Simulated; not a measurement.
# B, r2SCAN: a self-consistent calculation at fixed positions

Program: an electronic-structure code (development build), plane waves with its own PAW datasets. The system is an isolated atom, molecule or cluster in a periodic box.

## Input

Lengths are in Å, energies in eV and positions fractional. Keys for the starting density, mixing and convergence are left out.

```yaml
crystal:
  lattice:
    - [8.813891, 0.0, 0.0]
    - [0.0, 9.131766, 0.0]
    - [0.0, 0.0, 9.400443]
  atoms:
    - { symbol: B, position: [0.5, 0.5, 0.5], spin: 2.0 }
kpoints:
  mp_grid: { grid: [1, 1, 1], shift: [0.0, 0.0, 0.0] }
magnetization:
  spin_polarized: true
scf:
  occupations: { method: methfessel_paxton, width: 0.0234 }
hamiltonian:
  pseudopotentials: { kind: paw }
  xc: r2scan
basis:
  ecutwfc: 500
total_charge: 1
```

## Result

- Free energy: -143.9179 eV per cell, -143.9179 eV per atom (its zero depends on the PAW datasets)
- Energy extrapolated to zero smearing: -143.9179 eV per cell
- Valence electrons: 2
- k-points at the start of the run: 1
- Spin: collinear, with every site's spin moment under 0.01 μB

Electrons near each atom are the smooth valence density's integral over a sphere (radii in Å: B 1.15). The spheres may overlap, only waves up to 11 Å⁻¹ are summed, and the values aren't ionic charges.

| Atom | Electrons |
|---|---|
| B 1 | 1.47 |

Long-wave Fourier components of the smooth valence density, as its integral over the cell times exp(-iG·r), in electrons:

| h k l | d, Å | Re | Im |
|---|---|---|---|
| 0 0 1 | 9.400 | -1.85 | 0.00 |
| 0 1 0 | 9.132 | -1.84 | 0.00 |
| 1 0 0 | 8.814 | -1.83 | 0.00 |
| 0 1 1 | 6.550 | 1.70 | 0.00 |
| 0 1 -1 | 6.550 | 1.70 | 0.00 |
| 1 0 1 | 6.430 | 1.69 | 0.00 |
| 1 0 -1 | 6.430 | 1.69 | 0.00 |
| 1 1 0 | 6.342 | 1.68 | 0.00 |
| 1 -1 0 | 6.342 | 1.68 | 0.00 |
| 1 1 1 | 5.257 | -1.56 | 0.00 |
| 1 1 -1 | 5.257 | -1.56 | 0.00 |
| 1 -1 1 | 5.257 | -1.56 | 0.00 |
| 1 -1 -1 | 5.257 | -1.56 | 0.00 |
| 0 0 2 | 4.700 | 1.46 | 0.00 |

This state isn't known to be the ground state.
